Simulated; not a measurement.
# La2NiO4, PBE with spin-orbit coupling: a self-consistent calculation at fixed positions

Program: an electronic-structure code (development build), plane waves with its own PAW datasets. The cell is strained, with displaced atoms. It was generated, and needn't be a real material.

## Input

Lengths are in Å, energies in eV and positions fractional. Keys for the starting density, mixing and convergence are left out.

```yaml
crystal:
  lattice:
    - [0.02968, 3.898186, -0.070337]
    - [3.692969, 0.02968, 0.001942]
    - [1.858136, 2.079398, -6.193305]
  atoms:
    - { symbol: La, position: [0.34447, 0.350935, 0.279547] }
    - { symbol: La, position: [0.630679, 0.603173, 0.72781] }
    - { symbol: Ni, position: [0.975239, 0.013273, 0.007543], spin: 2, spin_axis: [0.27357, 0.30615, -0.91183] }
    - { symbol: O, position: [0.504364, 0.006326, 0.996005] }
    - { symbol: O, position: [0.982107, 0.498008, 0.006456] }
    - { symbol: O, position: [0.163806, 0.176857, 0.652954] }
    - { symbol: O, position: [0.807309, 0.823454, 0.356694] }
kpoints:
  mp_grid: { grid: [5, 5, 3], shift: [0.0, 0.5, 0.5] }
magnetization:
  noncollinear: true
  spin_orbit: true
scf:
  occupations: { method: fermi_dirac, width: 0.1216 }
hamiltonian:
  pseudopotentials: { kind: paw_fr }
  xc: pbe
basis:
  ecutwfc: 420
```

## Result

- Free energy: -20628.2002 eV per cell, -2946.8857 eV per atom (its zero depends on the PAW datasets)
- Energy extrapolated to zero smearing: -20628.1574 eV per cell
- Valence electrons: 64
- k-points at the start of the run: 75
- Spin: spinor wavefunctions
- Total spin moment of the cell: about (-0.1, 0.0, -0.7) μB

Electrons near each atom are the smooth valence density's integral over a sphere (radii in Å: La 1.40, Ni 1.38, O 0.95). The spheres may overlap, only waves up to 11 Å⁻¹ are summed, and the values aren't ionic charges. The spin moments are the program's own, under a smooth weight round each atom that overlaps its neighbours', so an atom can show some of a neighbour's spin and they needn't add up to the total.

| Atom | Electrons | Spin moment (x, y, z), μB |
|---|---|---|
| La 1 | 8.30 | 0.00, 0.00, 0.00 |
| La 2 | 8.33 | 0.00, 0.00, 0.00 |
| Ni 3 | 18.71 | -0.05, 0.02, -0.55 |
| O 4 | 5.77 | -0.01, 0.00, -0.07 |
| O 5 | 5.80 | 0.00, 0.00, -0.05 |
| O 6 | 5.65 | -0.01, 0.00, -0.06 |
| O 7 | 5.65 | -0.01, 0.00, -0.07 |

Long-wave Fourier components of the smooth valence density, as its integral over the cell times exp(-iG·r), in electrons:

| h k l | d, Å | Re | Im |
|---|---|---|---|
| 0 0 1 | 6.156 | 18.5 | -0.60 |
| 1 0 1 | 3.754 | 11.9 | 1.83 |
| 1 0 0 | 3.676 | 12.1 | 2.85 |
| 0 1 0 | 3.538 | 11.6 | -2.53 |
| 0 1 1 | 3.535 | 12.8 | -2.71 |
| 0 0 2 | 3.078 | 12.2 | -0.92 |
| 1 0 2 | 2.879 | 10.8 | 0.77 |
| 1 0 -1 | 2.775 | 10.4 | 3.11 |
| 0 1 -1 | 2.747 | 10.1 | -0.28 |
| 0 1 2 | 2.743 | 10.5 | -0.85 |
| 1 1 1 | 2.701 | 19.5 | 1.96 |
| 1 -1 0 | 2.659 | 18.9 | 2.89 |
| 1 1 2 | 2.496 | -1.33 | -0.71 |
| 1 -1 1 | 2.465 | -0.73 | 1.68 |

This state isn't known to be the ground state.
